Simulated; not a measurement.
# P2Se2N2H6, a composed functional: a self-consistent calculation at fixed positions

Program: an electronic-structure code (development build), plane waves with its own PAW datasets. The cell is a known structure type with other elements put in, at an estimated volume. It was generated, and needn't be a real material.

## Input

Lengths are in Å, energies in eV and positions fractional. Keys for the starting density, mixing and convergence are left out.

```yaml
crystal:
  lattice:
    - [4.058699, 0.0, 0.0]
    - [0.0, 5.684754, 0.0]
    - [-0.859692, 0.0, 6.483669]
  atoms:
    - { symbol: P, position: [0.66743, 0.25, 0.03322] }
    - { symbol: P, position: [0.33257, 0.75, 0.96678] }
    - { symbol: Se, position: [0.0431, 0.25, 0.76817] }
    - { symbol: Se, position: [0.9569, 0.75, 0.23183] }
    - { symbol: "N", position: [0.4612, 0.25, 0.315] }
    - { symbol: "N", position: [0.5388, 0.75, 0.685] }
    - { symbol: H, position: [0.633923, 0.25, 0.436314] }
    - { symbol: H, position: [0.366077, 0.75, 0.563686] }
    - { symbol: H, position: [0.335108, 0.398626, 0.313801] }
    - { symbol: H, position: [0.664892, 0.898626, 0.686199] }
    - { symbol: H, position: [0.664892, 0.601374, 0.686199] }
    - { symbol: H, position: [0.335108, 0.101374, 0.313801] }
kpoints:
  mp_grid: { grid: [5, 3, 3], shift: [0.5, 0.0, 0.5] }
magnetization:
  spin_polarized: false
scf:
  occupations: { method: fermi_dirac, width: 0.0176 }
  lower_state_search: "off"
hamiltonian:
  pseudopotentials: { kind: paw }
  xc: { exchange: { slater: 0.19, rpw86: 0.81 }, correlation: pbesol }
basis:
  ecutwfc: 420
```

## Result

- Free energy: -13344.9041 eV per cell, -1112.0753 eV per atom (its zero depends on the PAW datasets)
- Energy extrapolated to zero smearing: -13344.9029 eV per cell
- Valence electrons: 58
- k-points at the start of the run: 16
- Spin: not polarised

Electrons near each atom are the smooth valence density's integral over a sphere (radii in Å: P 1.39, Se 1.40, N 1.02, H 0.66). The spheres may overlap, only waves up to 11 Å⁻¹ are summed, and the values aren't ionic charges.

| Atom | Electrons |
|---|---|
| P 1 | 4.08 |
| P 2 | 4.08 |
| Se 3 | 14.88 |
| Se 4 | 14.88 |
| N 5 | 5.58 |
| N 6 | 5.58 |
| H 7 | 1.01 |
| H 8 | 1.01 |
| H 9 | 1.01 |
| H 10 | 1.01 |
| H 11 | 1.01 |
| H 12 | 1.01 |

Long-wave Fourier components of the smooth valence density, as its integral over the cell times exp(-iG·r), in electrons:

| h k l | d, Å | Re | Im |
|---|---|---|---|
| 0 0 1 | 6.484 | 4.51 | 0.00 |
| 0 1 1 | 4.274 | 14.9 | 0.00 |
| 0 1 -1 | 4.274 | -14.9 | 0.00 |
| 1 0 0 | 4.024 | 11.6 | 0.00 |
| 1 0 -1 | 3.640 | 0.70 | 0.00 |
| 1 1 0 | 3.284 | -4.84 | 0.00 |
| 1 -1 0 | 3.284 | 4.84 | 0.00 |
| 0 0 2 | 3.242 | -24.4 | 0.00 |
| 1 0 1 | 3.234 | 8.22 | 0.00 |
| 1 1 -1 | 3.065 | -25.9 | 0.00 |
| 1 -1 -1 | 3.065 | 25.9 | 0.00 |
| 0 2 0 | 2.842 | -30.9 | 0.00 |
| 0 1 2 | 2.816 | 10.2 | 0.00 |
| 0 1 -2 | 2.816 | -10.2 | 0.00 |

This state isn't known to be the ground state.
